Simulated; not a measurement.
# Ba2Cd2Sb2F2, PBE: a self-consistent calculation at fixed positions

Program: an electronic-structure code (development build), plane waves with its own PAW datasets. The cell matches entry 7026685 of the Crystallography Open Database, at 1.018 times its volume per atom.

## Input

Lengths are in Å, energies in eV and positions fractional. Keys for the starting density, mixing and convergence are left out.

```yaml
crystal:
  lattice:
    - [4.606459, 0.0, 0.0]
    - [0.0, 4.606459, 0.0]
    - [0.0, 0.0, 9.79798]
  atoms:
    - { symbol: Ba, position: [0.25, 0.25, 0.35865] }
    - { symbol: Ba, position: [0.75, 0.75, 0.64135] }
    - { symbol: Cd, position: [0.25, 0.75, 0.0] }
    - { symbol: Cd, position: [0.75, 0.25, 0.0] }
    - { symbol: Sb, position: [0.25, 0.25, 0.81486] }
    - { symbol: Sb, position: [0.75, 0.75, 0.18514] }
    - { symbol: F, position: [0.25, 0.75, 0.5] }
    - { symbol: F, position: [0.75, 0.25, 0.5] }
kpoints:
  mp_grid: { grid: [4, 4, 2], shift: [0.5, 0.5, 0.0] }
magnetization:
  spin_polarized: false
scf:
  occupations: { method: fermi_dirac, width: 0.0275 }
  lower_state_search: "off"
hamiltonian:
  pseudopotentials: { kind: paw }
  xc: pbe
basis:
  ecutwfc: 420
```

## Result

- Free energy: -43002.7768 eV per cell, -5375.3471 eV per atom (its zero depends on the PAW datasets)
- Energy extrapolated to zero smearing: -43002.7768 eV per cell
- Valence electrons: 104
- k-points at the start of the run: 6
- Spin: not polarised

Electrons near each atom are the smooth valence density's integral over a sphere (radii in Å: Ba 1.40, Cd 1.40, Sb 1.40, F 0.96). The spheres may overlap, only waves up to 11 Å⁻¹ are summed, and the values aren't ionic charges.

| Atom | Electrons |
|---|---|
| Ba 1 | 7.34 |
| Ba 2 | 7.34 |
| Cd 3 | 18.73 |
| Cd 4 | 18.73 |
| Sb 5 | 13.19 |
| Sb 6 | 13.19 |
| F 7 | 6.69 |
| F 8 | 6.69 |

Long-wave Fourier components of the smooth valence density, as its integral over the cell times exp(-iG·r), in electrons:

| h k l | d, Å | Re | Im |
|---|---|---|---|
| 0 0 1 | 9.798 | 24.6 | 0.00 |
| 0 0 2 | 4.899 | 27.6 | 0.00 |
| 0 1 1 | 4.169 | 12.2 | 0.00 |
| 0 1 -1 | 4.169 | -12.2 | 0.00 |
| 1 0 1 | 4.169 | 12.2 | 0.00 |
| 1 0 -1 | 4.169 | -12.2 | 0.00 |
| 0 1 2 | 3.356 | 22.2 | 0.00 |
| 0 1 -2 | 3.356 | -22.2 | 0.00 |
| 1 0 2 | 3.356 | 22.2 | 0.00 |
| 1 0 -2 | 3.356 | -22.2 | 0.00 |
| 0 0 3 | 3.266 | 5.98 | 0.00 |
| 1 1 0 | 3.257 | 13.0 | 0.00 |
| 1 -1 0 | 3.257 | -13.0 | 0.00 |
| 1 1 1 | 3.091 | 13.6 | 0.00 |

This state isn't known to be the ground state.
